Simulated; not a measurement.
# B3Ti6, r2SCAN: a self-consistent calculation at fixed positions

Program: an electronic-structure code (development build), plane waves with its own PAW datasets. The cell is a known structure type with other elements put in, then strained and with its atoms displaced. It was generated, and needn't be a real material.

## Input

Lengths are in Å, energies in eV and positions fractional. Keys for the starting density, mixing and convergence are left out.

```yaml
crystal:
  lattice:
    - [3.228445, 5.610149, -0.084919]
    - [-3.203162, 5.595551, -0.042176]
    - [-0.020975, -0.036009, 3.021279]
  atoms:
    - { symbol: B, position: [0.330958, 0.324204, 0.481962] }
    - { symbol: B, position: [0.668077, 0.671804, 0.517146] }
    - { symbol: Ti, position: [0.601172, 0.394342, 0.996668] }
    - { symbol: Ti, position: [0.391273, 0.994587, 0.984999] }
    - { symbol: Ti, position: [0.004684, 0.606234, 0.016008] }
    - { symbol: Ti, position: [0.230872, 0.7677, 0.506129] }
    - { symbol: Ti, position: [0.75366, 0.996659, 0.509992] }
    - { symbol: Ti, position: [0.989888, 0.245086, 0.477102] }
    - { symbol: B, position: [0.000253, 0.998378, 0.992405] }
kpoints:
  mp_grid: { grid: [3, 3, 6], shift: [0.5, 0.5, 0.5] }
magnetization:
  spin_polarized: false
scf:
  occupations: { method: fermi_dirac, width: 0.0441 }
  lower_state_search: "off"
hamiltonian:
  pseudopotentials: { kind: paw }
  xc: r2scan
basis:
  ecutwfc: 500
```

## Result

- Free energy: -15498.3646 eV per cell, -1722.0405 eV per atom (its zero depends on the PAW datasets)
- Energy extrapolated to zero smearing: -15498.3308 eV per cell
- Valence electrons: 81
- k-points at the start of the run: 27
- Spin: not polarised

Electrons near each atom are the smooth valence density's integral over a sphere (radii in Å: B 1.15, Ti 1.40). The spheres may overlap, only waves up to 11 Å⁻¹ are summed, and the values aren't ionic charges.

| Atom | Electrons |
|---|---|
| B 1 | 2.71 |
| B 2 | 2.72 |
| Ti 3 | 11.11 |
| Ti 4 | 11.17 |
| Ti 5 | 11.16 |
| Ti 6 | 11.56 |
| Ti 7 | 11.48 |
| Ti 8 | 11.48 |
| B 9 | 3.38 |

Long-wave Fourier components of the smooth valence density, as its integral over the cell times exp(-iG·r), in electrons:

| h k l | d, Å | Re | Im |
|---|---|---|---|
| 1 1 0 | 5.602 | 5.71 | 0.25 |
| 1 0 0 | 5.588 | 5.85 | 0.02 |
| 0 1 0 | 5.567 | 6.07 | 0.54 |
| 2 1 0 | 3.236 | -11.5 | 2.16 |
| 1 2 0 | 3.224 | -12.3 | -3.24 |
| 1 -1 0 | 3.216 | -12.9 | -3.16 |
| 0 0 1 | 3.021 | -1.52 | -0.13 |
| 2 2 0 | 2.801 | 2.62 | -0.73 |
| 2 0 0 | 2.794 | 3.58 | -0.72 |
| 0 2 0 | 2.784 | 3.28 | 1.83 |
| 1 1 -1 | 2.685 | -7.91 | -0.44 |
| 1 0 -1 | 2.683 | -8.99 | 1.20 |
| 0 1 1 | 2.655 | -10.0 | 1.59 |
| 0 1 -1 | 2.655 | -8.09 | -1.40 |

This state isn't known to be the ground state.
